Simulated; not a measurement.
# K2Ni2O6, r2SCAN +U: a self-consistent calculation at fixed positions

Program: an electronic-structure code (development build), plane waves with its own PAW datasets. The cell is a known structure type with other elements put in, at an estimated volume. It was generated, and needn't be a real material.

## Input

Lengths are in Å, energies in eV and positions fractional. Keys for the starting density, mixing and convergence are left out.

```yaml
crystal:
  lattice:
    - [3.88429477, 0.0, 0.0]
    - [0.0, 3.88429477, 0.0]
    - [0.0, 0.0, 7.76858954]
  atoms:
    - { symbol: K, position: [0.0, 0.0, 0.0] }
    - { symbol: K, position: [0.0, 0.0, 0.5] }
    - { symbol: Ni, position: [0.5, 0.5, 0.25], spin: 2.0 }
    - { symbol: Ni, position: [0.5, 0.5, 0.75], spin: -2.0 }
    - { symbol: O, position: [0.0, 0.5, 0.25] }
    - { symbol: O, position: [0.0, 0.5, 0.75] }
    - { symbol: O, position: [0.5, 0.0, 0.25] }
    - { symbol: O, position: [0.5, 0.0, 0.75] }
    - { symbol: O, position: [0.5, 0.5, 0.0] }
    - { symbol: O, position: [0.5, 0.5, 0.5] }
kpoints:
  mp_grid: { grid: [5, 5, 3], shift: [0.5, 0.5, 0.5] }
magnetization:
  spin_polarized: true
scf:
  occupations: { method: fermi_dirac }
hamiltonian:
  pseudopotentials: { kind: paw }
  xc: r2scan
  hubbard:
    projectors: all-electron-ortho-atomic
    sites: [{ species: Ni, l: d, u_eff: 5.23 }]
basis:
  ecutwfc: 500
```

## Result

- Free energy: -18175.0216 eV per cell, -1817.5022 eV per atom (its zero depends on the PAW datasets)
- Energy extrapolated to zero smearing: -18174.9149 eV per cell
- Valence electrons: 90
- k-points at the start of the run: 38 (the crystal's symmetry wasn't imposed)
- Spin: collinear
- Total spin moment of the cell: about 2.0 μB

Electrons near each atom are the smooth valence density's integral over a sphere (radii in Å: K 1.40, Ni 1.38, O 0.95). The spheres may overlap, only waves up to 11 Å⁻¹ are summed, and the values aren't ionic charges. The spin moments are the program's own, from other spheres that don't overlap.

| Atom | Electrons | Spin moment, μB |
|---|---|---|
| K 1 | 7.93 | -0.01 |
| K 2 | 7.93 | -0.01 |
| Ni 3 | 18.30 | -1.41 |
| Ni 4 | 18.30 | -1.41 |
| O 5 | 5.51 | 0.77 |
| O 6 | 5.51 | 0.77 |
| O 7 | 5.51 | 0.77 |
| O 8 | 5.51 | 0.77 |
| O 9 | 5.51 | 0.77 |
| O 10 | 5.51 | 0.77 |

Long-wave Fourier components of the smooth valence density, as its integral over the cell times exp(-iG·r), in electrons:

| h k l | d, Å | Re | Im |
|---|---|---|---|
| 0 0 2 | 3.884 | -27.2 | 0.00 |
| 0 1 0 | 3.884 | -27.2 | 0.00 |
| 1 0 0 | 3.884 | -27.2 | 0.00 |
| 0 1 2 | 2.747 | 26.5 | 0.00 |
| 0 1 -2 | 2.747 | 26.5 | 0.00 |
| 1 0 2 | 2.747 | 26.5 | 0.00 |
| 1 0 -2 | 2.747 | 26.5 | 0.00 |
| 1 1 0 | 2.747 | 26.5 | 0.00 |
| 1 -1 0 | 2.747 | 26.5 | 0.00 |
| 1 1 2 | 2.243 | 4.92 | 0.00 |
| 1 1 -2 | 2.243 | 4.92 | 0.00 |
| 1 -1 2 | 2.243 | 4.92 | 0.00 |
| 1 -1 -2 | 2.243 | 4.92 | 0.00 |
| 0 0 4 | 1.942 | 42.9 | 0.00 |

This state isn't known to be the ground state.
